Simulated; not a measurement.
# PdMn3N, HSE06: a self-consistent calculation at fixed positions

Program: an electronic-structure code (development build), plane waves with its own PAW datasets. The cell matches entry 1009045 of the Crystallography Open Database, at 1.004 times its volume per atom.

## Input

Lengths are in Å, energies in eV and positions fractional. Keys for the starting density, mixing and convergence are left out.

```yaml
crystal:
  lattice:
    - [3.983832, 0.0, 0.0]
    - [0.0, 3.983832, 0.0]
    - [0.0, 0.0, 3.983832]
  atoms:
    - { symbol: Pd, position: [0.0, 0.0, 0.0], spin: 1.0 }
    - { symbol: Mn, position: [0.0, 0.5, 0.5], spin: -4.5 }
    - { symbol: Mn, position: [0.5, 0.0, 0.5], spin: 4.5 }
    - { symbol: Mn, position: [0.5, 0.5, 0.0], spin: -4.5 }
    - { symbol: "N", position: [0.5, 0.5, 0.5] }
kpoints:
  mp_grid: { grid: [3, 3, 3], shift: [0, 0, 0] }
magnetization:
  spin_polarized: true
scf:
  occupations: { method: fermi_dirac }
hamiltonian:
  pseudopotentials: { kind: paw }
  xc: hse06
basis:
  ecutwfc: 420
```

## Result

The hybrid ran on the mesh above. Its free energy and density were then corrected to a 5×5×5 mesh, by adding the change that a PBE run showed between the two meshes.

- Free energy: -19055.7642 eV per cell, -3811.1528 eV per atom (its zero depends on the PAW datasets)
- Valence electrons: 68
- k-points at the start of the run: 6
- Spin: collinear
- Total spin moment of the cell: about -3.9 μB

Electrons near each atom are the smooth valence density's integral over a sphere (radii in Å: Pd 1.40, Mn 1.40, N 1.02). The spheres may overlap, only waves up to 11 Å⁻¹ are summed, and the values aren't ionic charges. The spin moments are the program's own, from other spheres that don't overlap.

| Atom | Electrons | Spin moment, μB |
|---|---|---|
| Pd 1 | 17.47 | -0.05 |
| Mn 2 | 14.63 | -3.56 |
| Mn 3 | 14.62 | 3.54 |
| Mn 4 | 14.63 | -3.56 |
| N 5 | 5.17 | 0.04 |

Long-wave Fourier components of the smooth valence density, as its integral over the cell times exp(-iG·r), in electrons:

| h k l | d, Å | Re | Im |
|---|---|---|---|
| 0 0 1 | 3.984 | -1.90 | 0.00 |
| 0 1 0 | 3.984 | -1.93 | 0.00 |
| 1 0 0 | 3.984 | -1.90 | 0.00 |
| 0 1 1 | 2.817 | 4.39 | 0.00 |
| 0 1 -1 | 2.817 | 4.39 | 0.00 |
| 1 0 1 | 2.817 | 4.40 | 0.00 |
| 1 0 -1 | 2.817 | 4.40 | 0.00 |
| 1 1 0 | 2.817 | 4.39 | 0.00 |
| 1 -1 0 | 2.817 | 4.39 | 0.00 |
| 1 1 1 | 2.300 | 31.9 | 0.00 |
| 1 1 -1 | 2.300 | 31.9 | 0.00 |
| 1 -1 1 | 2.300 | 31.9 | 0.00 |
| 1 -1 -1 | 2.300 | 31.9 | 0.00 |
| 0 0 2 | 1.992 | 32.0 | 0.00 |

This state isn't known to be the ground state.
